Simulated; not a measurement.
# Ti3Ag, PBE: a self-consistent calculation at fixed positions

Program: an electronic-structure code (development build), plane waves with its own PAW datasets. The cell matches entry 1509562 of the Crystallography Open Database, at 1.014 times its volume per atom.

## Input

Lengths are in Å, energies in eV and positions fractional. Keys for the starting density, mixing and convergence are left out.

```yaml
crystal:
  lattice:
    - [4.206955, 0.0, 0.0]
    - [0.0, 4.206955, 0.0]
    - [0.0, 0.0, 3.968825]
  atoms:
    - { symbol: Ti, position: [0.0, 0.5, 0.5] }
    - { symbol: Ti, position: [0.5, 0.0, 0.5] }
    - { symbol: Ag, position: [0.0, 0.0, 0.0] }
    - { symbol: Ti, position: [0.5, 0.5, 0.0] }
kpoints:
  mp_grid: { grid: [4, 4, 5], shift: [0.5, 0.5, 0.0] }
magnetization:
  spin_polarized: false
scf:
  occupations: { method: fermi_dirac, width: 0.0209 }
  lower_state_search: "off"
hamiltonian:
  pseudopotentials: { kind: paw }
  xc: pbe
basis:
  ecutwfc: 420
```

## Result

- Free energy: -15089.1667 eV per cell, -3772.2917 eV per atom (its zero depends on the PAW datasets)
- Energy extrapolated to zero smearing: -15089.1604 eV per cell
- Valence electrons: 55
- k-points at the start of the run: 9
- Spin: not polarised

Electrons near each atom are the smooth valence density's integral over a sphere (radii in Å: Ti 1.40, Ag 1.40). The spheres may overlap, only waves up to 11 Å⁻¹ are summed, and the values aren't ionic charges.

| Atom | Electrons |
|---|---|
| Ti 1 | 10.83 |
| Ti 2 | 10.83 |
| Ag 3 | 18.29 |
| Ti 4 | 10.85 |

Long-wave Fourier components of the smooth valence density, as its integral over the cell times exp(-iG·r), in electrons:

| h k l | d, Å | Re | Im |
|---|---|---|---|
| 0 1 0 | 4.207 | 6.16 | 0.00 |
| 1 0 0 | 4.207 | 6.16 | 0.00 |
| 0 0 1 | 3.969 | 6.05 | 0.00 |
| 1 1 0 | 2.975 | 5.37 | 0.00 |
| 1 -1 0 | 2.975 | 5.37 | 0.00 |
| 0 1 1 | 2.887 | 5.25 | 0.00 |
| 0 1 -1 | 2.887 | 5.25 | 0.00 |
| 1 0 1 | 2.887 | 5.25 | 0.00 |
| 1 0 -1 | 2.887 | 5.25 | 0.00 |
| 1 1 1 | 2.380 | 27.8 | 0.00 |
| 1 1 -1 | 2.380 | 27.8 | 0.00 |
| 1 -1 1 | 2.380 | 27.8 | 0.00 |
| 1 -1 -1 | 2.380 | 27.8 | 0.00 |
| 0 2 0 | 2.103 | 24.2 | 0.00 |

This state isn't known to be the ground state.
